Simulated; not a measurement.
# Pb2Pd2O4, a composed functional: a self-consistent calculation at fixed positions

Program: an electronic-structure code (development build), plane waves with its own PAW datasets. The cell is strained, with displaced atoms. It was generated, and needn't be a real material.

## Input

Lengths are in Å, energies in eV and positions fractional. Keys for the starting density, mixing and convergence are left out.

```yaml
crystal:
  lattice:
    - [-0.013474, -0.032892, 4.609746]
    - [4.640814, -2.764716, 2.310477]
    - [4.655118, 2.766153, -2.33783]
  atoms:
    - { symbol: Pb, position: [0.053557, 0.692077, 0.289147] }
    - { symbol: Pb, position: [0.012028, 0.240775, 0.751862] }
    - { symbol: Pd, position: [0.52197, 0.014533, 0.571226] }
    - { symbol: Pd, position: [0.568863, 0.444814, 0.045859] }
    - { symbol: O, position: [0.989569, 0.374737, 0.344139] }
    - { symbol: O, position: [0.533528, 0.113103, 0.169355] }
    - { symbol: O, position: [0.945878, 0.675755, 0.611853] }
    - { symbol: O, position: [0.485915, 0.849768, 0.850537] }
kpoints:
  mp_grid: { grid: [5, 4, 4], shift: [0.5, 0.5, 0.0] }
magnetization:
  spin_polarized: false
scf:
  occupations: { method: cold, width: 0.2596 }
  lower_state_search: "off"
hamiltonian:
  pseudopotentials: { kind: paw }
  xc: { exchange: rpbe, correlation: pbe }
basis:
  ecutwfc: 420
```

## Result

- Free energy: -40073.4485 eV per cell, -5009.1811 eV per atom (its zero depends on the PAW datasets)
- Energy extrapolated to zero smearing: -40073.4630 eV per cell
- Valence electrons: 88
- k-points at the start of the run: 40
- Spin: not polarised

Electrons near each atom are the smooth valence density's integral over a sphere (radii in Å: Pb 1.40, Pd 1.40, O 0.95). The spheres may overlap, only waves up to 11 Å⁻¹ are summed, and the values aren't ionic charges.

| Atom | Electrons |
|---|---|
| Pb 1 | 12.29 |
| Pb 2 | 12.10 |
| Pd 3 | 17.79 |
| Pd 4 | 17.66 |
| O 5 | 5.90 |
| O 6 | 5.62 |
| O 7 | 5.64 |
| O 8 | 5.78 |

Long-wave Fourier components of the smooth valence density, as the integral over the cell of the density times exp(-iG·r), in electrons:

| h k l | d, Å | Re | Im |
|---|---|---|---|
| 0 0 1 | 4.732 | -2.86 | 1.18 |
| 0 1 0 | 4.731 | -1.25 | -5.19 |
| 0 1 1 | 4.648 | -11.7 | 8.21 |
| 1 0 -1 | 4.139 | -12.6 | 5.82 |
| 1 1 0 | 4.120 | -12.7 | 1.42 |
| 1 1 -1 | 3.557 | 8.31 | 1.07 |
| 1 0 0 | 3.508 | -7.94 | 6.22 |
| 1 0 -2 | 2.831 | -32.7 | -9.53 |
| 1 2 0 | 2.818 | -34.2 | -1.76 |
| 1 -1 -1 | 2.806 | 30.9 | -5.37 |
| 1 1 1 | 2.794 | 35.1 | -12.6 |
| 0 1 -1 | 2.749 | -15.1 | -15.6 |
| 0 1 2 | 2.700 | -6.34 | -5.47 |
| 0 2 1 | 2.699 | -0.94 | 7.12 |

This state isn't known to be the ground state.
